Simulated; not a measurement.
# F9As2, a composed functional: a self-consistent calculation at fixed positions

Program: an electronic-structure code (development build), plane waves with its own PAW datasets. The cell is a crystal's, with a point defect. It was generated, and needn't be a real material.

## Input

Lengths are in Å, energies in eV and positions fractional. Keys for the starting density, mixing and convergence are left out.

```yaml
crystal:
  lattice:
    - [2.796187, 5.110282, -0.055702]
    - [-2.880352, 5.158875, -0.025331]
    - [-0.033756, -0.051997, 6.44724]
  atoms:
    - { symbol: F, position: [0.666614, 0.663095, 0.486611] }
    - { symbol: F, position: [0.32494, 0.328319, 0.525813] }
    - { symbol: F, position: [0.657312, 0.669068, 0.012934] }
    - { symbol: F, position: [0.166756, 0.167771, 0.255256] }
    - { symbol: F, position: [0.83126, 0.332795, 0.74896] }
    - { symbol: F, position: [0.65795, 0.171346, 0.247484] }
    - { symbol: F, position: [0.825474, 0.833944, 0.74986] }
    - { symbol: F, position: [0.168692, 0.662667, 0.251271] }
    - { symbol: F, position: [0.331888, 0.840607, 0.748893] }
    - { symbol: As, position: [0.335763, 0.33261, 0.254206] }
    - { symbol: As, position: [0.67258, 0.656799, 0.74541] }
kpoints:
  mp_grid: { grid: [4, 4, 3], shift: [0.5, 0.0, 0.5] }
magnetization:
  spin_polarized: false
scf:
  occupations: { method: fermi_dirac }
  lower_state_search: "off"
hamiltonian:
  pseudopotentials: { kind: paw }
  xc: { exchange: { pbe: 0.83, slater: 0.17 }, correlation: pbe }
basis:
  ecutwfc: 420
```

## Result

- Free energy: -16905.4153 eV per cell, -1536.8559 eV per atom (its zero depends on the PAW datasets)
- Energy extrapolated to zero smearing: -16905.3583 eV per cell
- Valence electrons: 93
- k-points at the start of the run: 24
- Spin: not polarised

Electrons near each atom are the smooth valence density's integral over a sphere (radii in Å: F 0.96, As 1.40). The spheres may overlap, only waves up to 11 Å⁻¹ are summed, and the values aren't ionic charges.

| Atom | Electrons |
|---|---|
| F 1 | 6.79 |
| F 2 | 6.74 |
| F 3 | 6.75 |
| F 4 | 6.72 |
| F 5 | 6.80 |
| F 6 | 6.83 |
| F 7 | 6.74 |
| F 8 | 6.77 |
| F 9 | 6.76 |
| As 10 | 17.11 |
| As 11 | 17.85 |

Long-wave Fourier components of the smooth valence density, as its integral over the cell times exp(-iG·r), in electrons:

| h k l | d, Å | Re | Im |
|---|---|---|---|
| 0 0 1 | 6.446 | -7.57 | -0.14 |
| 1 1 0 | 5.133 | -15.9 | -6.22 |
| 0 1 0 | 5.003 | -15.9 | 4.61 |
| 1 0 0 | 4.932 | -15.8 | 5.29 |
| 1 1 -1 | 4.048 | -25.0 | -4.74 |
| 1 1 1 | 3.985 | 32.7 | -4.70 |
| 0 1 1 | 3.956 | -24.6 | 5.53 |
| 1 0 -1 | 3.950 | 31.2 | 4.80 |
| 0 1 -1 | 3.949 | 31.2 | 5.37 |
| 1 0 1 | 3.885 | -26.0 | 6.05 |
| 0 0 2 | 3.223 | -37.2 | -1.86 |
| 1 2 0 | 2.953 | 24.6 | 0.89 |
| 2 1 0 | 2.909 | 24.5 | 0.46 |
| 1 -1 0 | 2.838 | 24.1 | -1.01 |

This state isn't known to be the ground state.
